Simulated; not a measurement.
# Cs2CdSe2Cl6, a composed functional: a self-consistent calculation at fixed positions

Program: an electronic-structure code (development build), plane waves with its own PAW datasets. The cell is a known structure type with other elements put in, then strained and with its atoms displaced. It was generated, and needn't be a real material.

## Input

Lengths are in Å, energies in eV and positions fractional. Keys for the starting density, mixing and convergence are left out.

```yaml
crystal:
  lattice:
    - [6.742547, -0.005875, -0.025353]
    - [-3.376361, 5.933724, 0.004642]
    - [-3.403146, 1.968823, 8.084764]
  atoms:
    - { symbol: Cs, position: [0.794362, 0.20607, 0.401807] }
    - { symbol: Cs, position: [0.221432, 0.812828, 0.605313] }
    - { symbol: Cd, position: [0.006163, 0.01148, 0.014065] }
    - { symbol: Se, position: [0.648003, 0.368811, 0.902889] }
    - { symbol: Se, position: [0.364137, 0.652788, 0.103729] }
    - { symbol: Cl, position: [0.747747, 0.235249, 0.798496] }
    - { symbol: Cl, position: [0.755539, 0.721816, 0.788281] }
    - { symbol: Cl, position: [0.290825, 0.260745, 0.787996] }
    - { symbol: Cl, position: [0.253262, 0.75835, 0.21245] }
    - { symbol: Cl, position: [0.692143, 0.732812, 0.218962] }
    - { symbol: Cl, position: [0.242527, 0.275979, 0.211408] }
kpoints:
  mp_grid: { grid: [3, 3, 3], shift: [0.0, 0.0, 0.5] }
magnetization:
  spin_polarized: false
scf:
  occupations: { method: fermi_dirac }
  lower_state_search: "off"
hamiltonian:
  pseudopotentials: { kind: paw }
  xc: { exchange: r2scan, correlation: pbesol }
basis:
  ecutwfc: 500
```

## Result

- Free energy: -37152.9356 eV per cell, -3377.5396 eV per atom (its zero depends on the PAW datasets)
- Energy extrapolated to zero smearing: -37152.8299 eV per cell
- Valence electrons: 112
- k-points at the start of the run: 14
- Spin: not polarised

Electrons near each atom are the smooth valence density's integral over a sphere (radii in Å: Cs 1.40, Cd 1.40, Se 1.40, Cl 1.28). The spheres may overlap, only waves up to 11 Å⁻¹ are summed, and the values aren't ionic charges.

| Atom | Electrons |
|---|---|
| Cs 1 | 6.68 |
| Cs 2 | 6.68 |
| Cd 3 | 18.66 |
| Se 4 | 15.94 |
| Se 5 | 16.20 |
| Cl 6 | 6.54 |
| Cl 7 | 6.44 |
| Cl 8 | 6.46 |
| Cl 9 | 6.62 |
| Cl 10 | 6.59 |
| Cl 11 | 6.44 |

Long-wave Fourier components of the smooth valence density, as its integral over the cell times exp(-iG·r), in electrons:

| h k l | d, Å | Re | Im |
|---|---|---|---|
| 0 0 1 | 8.075 | 40.2 | -2.00 |
| 0 1 0 | 5.764 | 2.05 | -0.52 |
| 1 -1 -1 | 5.708 | -1.23 | 1.13 |
| 1 0 0 | 5.683 | -0.40 | -0.42 |
| 0 1 1 | 5.321 | 16.2 | -2.08 |
| 1 0 -1 | 5.289 | 17.4 | 0.71 |
| 1 -1 0 | 5.269 | 12.0 | 0.90 |
| 0 1 -1 | 4.243 | -15.5 | 0.42 |
| 1 -1 -2 | 4.224 | -18.0 | 1.33 |
| 1 0 1 | 4.194 | -15.4 | -0.29 |
| 0 0 2 | 4.037 | 0.37 | -2.32 |
| 1 0 -2 | 3.748 | 44.3 | 2.40 |
| 0 1 2 | 3.747 | 42.1 | -6.28 |
| 1 -1 1 | 3.726 | 37.9 | -0.65 |

This state isn't known to be the ground state.
